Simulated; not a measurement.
# Fe2Ge2Pr, a composed functional: a self-consistent calculation at fixed positions

Program: an electronic-structure code (development build), plane waves with its own PAW datasets. The cell is strained, with displaced atoms. It was generated, and needn't be a real material.

## Input

Lengths are in Å, energies in eV and positions fractional. Keys for the starting density, mixing and convergence are left out.

```yaml
crystal:
  lattice:
    - [0.038766, 4.058561, 0.111373]
    - [4.194657, 0.038766, 0.107018]
    - [1.978961, 1.905308, -5.023833]
  atoms:
    - { symbol: Fe, position: [0.79551, 0.224724, 0.513358] }
    - { symbol: Fe, position: [0.245512, 0.786256, 0.509299] }
    - { symbol: Ge, position: [0.385285, 0.36679, 0.274562] }
    - { symbol: Ge, position: [0.600452, 0.629191, 0.720576] }
    - { symbol: Pr, position: [0.99207, 0.033866, 0.015759] }
kpoints:
  mp_grid: { grid: [5, 5, 4], shift: [0.0, 0.5, 0.0] }
magnetization:
  spin_polarized: false
scf:
  occupations: { method: fermi_dirac, width: 0.0172 }
  lower_state_search: "off"
hamiltonian:
  pseudopotentials: { kind: paw }
  xc:
    exchange: { pbe: { weight: 1.0, kappa: 1.008, mu: 0.1057 } }
    correlation: lyp
basis:
  ecutwfc: 420
```

## Result

- Free energy: -24159.8176 eV per cell, -4831.9635 eV per atom (its zero depends on the PAW datasets)
- Energy extrapolated to zero smearing: -24159.8080 eV per cell
- Valence electrons: 73
- k-points at the start of the run: 51
- Spin: not polarised

Electrons near each atom are the smooth valence density's integral over a sphere (radii in Å: Fe 1.40, Ge 1.40, Pr 1.40). The spheres may overlap, only waves up to 11 Å⁻¹ are summed, and the values aren't ionic charges.

| Atom | Electrons |
|---|---|
| Fe 1 | 15.90 |
| Fe 2 | 16.05 |
| Ge 3 | 13.28 |
| Ge 4 | 13.40 |
| Pr 5 | 10.41 |

Long-wave Fourier components of the smooth valence density, as the integral over the cell of the density times exp(-iG·r), in electrons:

| h k l | d, Å | Re | Im |
|---|---|---|---|
| 0 0 1 | 5.122 | -23.0 | 1.02 |
| 0 1 0 | 3.950 | -2.48 | -2.02 |
| 1 0 0 | 3.842 | -5.57 | -0.92 |
| 0 1 1 | 3.810 | -10.9 | -2.20 |
| 1 0 1 | 3.701 | -7.45 | -0.11 |
| 1 1 1 | 2.938 | 1.67 | 5.28 |
| 1 -1 0 | 2.889 | 2.79 | 3.99 |
| 0 1 -1 | 2.716 | 15.6 | -0.76 |
| 1 0 -1 | 2.685 | 15.1 | 1.28 |
| 1 1 0 | 2.636 | 26.5 | -4.13 |
| 0 1 2 | 2.583 | 23.0 | -1.68 |
| 0 0 2 | 2.561 | 7.90 | -4.29 |
| 1 0 2 | 2.544 | 24.2 | -0.37 |
| 1 -1 -1 | 2.520 | 22.8 | 0.99 |

This state isn't known to be the ground state. Spin polarisation was switched off, and a magnetic state may lie much lower.
